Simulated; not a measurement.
# Ge2Zn2P4, r2SCAN: a self-consistent calculation at fixed positions

Program: an electronic-structure code (development build), plane waves with its own PAW datasets. The cell is a slab in vacuum. It was generated, and needn't be a real material.

## Input

Lengths are in Å, energies in eV and positions fractional. Keys for the starting density, mixing and convergence are left out.

```yaml
crystal:
  lattice:
    - [5.270944, 0.0, 0.0]
    - [-2.699176, 5.970711, 0.0]
    - [0.0, 0.0, 15.208483]
  atoms:
    - { symbol: Ge, position: [0.558163, 0.06679, 0.064971] }
    - { symbol: Ge, position: [0.447343, 0.926742, 0.29178] }
    - { symbol: Zn, position: [0.107005, 0.299383, 0.217645] }
    - { symbol: Zn, position: [0.835738, 0.736305, 0.146621] }
    - { symbol: P, position: [0.14143, 0.749301, 0.003312] }
    - { symbol: P, position: [0.440936, 0.367049, 0.087307] }
    - { symbol: P, position: [0.732446, 0.997853, 0.162135] }
    - { symbol: P, position: [0.05807, 0.599205, 0.254798] }
kpoints:
  mp_grid: { grid: [4, 3, 1], shift: [0.0, 0.5, 0.0] }
magnetization:
  spin_polarized: false
scf:
  occupations: { method: fermi_dirac }
  lower_state_search: "off"
hamiltonian:
  pseudopotentials: { kind: paw }
  xc: r2scan
basis:
  ecutwfc: 500
```

## Result

- Free energy: -18286.5835 eV per cell, -2285.8229 eV per atom (its zero depends on the PAW datasets)
- Energy extrapolated to zero smearing: -18286.4939 eV per cell
- Valence electrons: 72
- k-points at the start of the run: 7
- Spin: not polarised

Electrons near each atom are the smooth valence density's integral over a sphere (radii in Å: Ge 1.40, Zn 1.40, P 1.39). The spheres may overlap, only waves up to 11 Å⁻¹ are summed, and the values aren't ionic charges.

| Atom | Electrons |
|---|---|
| Ge 1 | 13.42 |
| Ge 2 | 12.70 |
| Zn 3 | 11.39 |
| Zn 4 | 11.58 |
| P 5 | 3.97 |
| P 6 | 4.26 |
| P 7 | 5.53 |
| P 8 | 4.56 |

Long-wave Fourier components of the smooth valence density, as its integral over the cell times exp(-iG·r), in electrons:

| h k l | d, Å | Re | Im |
|---|---|---|---|
| 0 0 1 | 15.209 | 29.8 | -51.0 |
| 0 0 2 | 7.604 | -15.6 | -25.7 |
| 0 1 0 | 5.971 | 16.2 | 4.28 |
| 0 1 1 | 5.558 | 8.80 | -10.2 |
| 0 1 -1 | 5.558 | 3.42 | 9.54 |
| 0 0 3 | 5.069 | -3.17 | 1.27 |
| 1 -1 0 | 4.841 | -14.9 | 3.30 |
| 1 0 0 | 4.803 | -7.15 | 1.13 |
| 0 1 2 | 4.696 | -0.70 | -3.19 |
| 0 1 -2 | 4.696 | 3.83 | 0.25 |
| 1 -1 1 | 4.613 | 4.75 | 3.77 |
| 1 -1 -1 | 4.613 | -8.80 | -11.9 |
| 1 0 1 | 4.580 | -3.50 | 8.74 |
| 1 0 -1 | 4.580 | -3.00 | 5.03 |

This state isn't known to be the ground state.
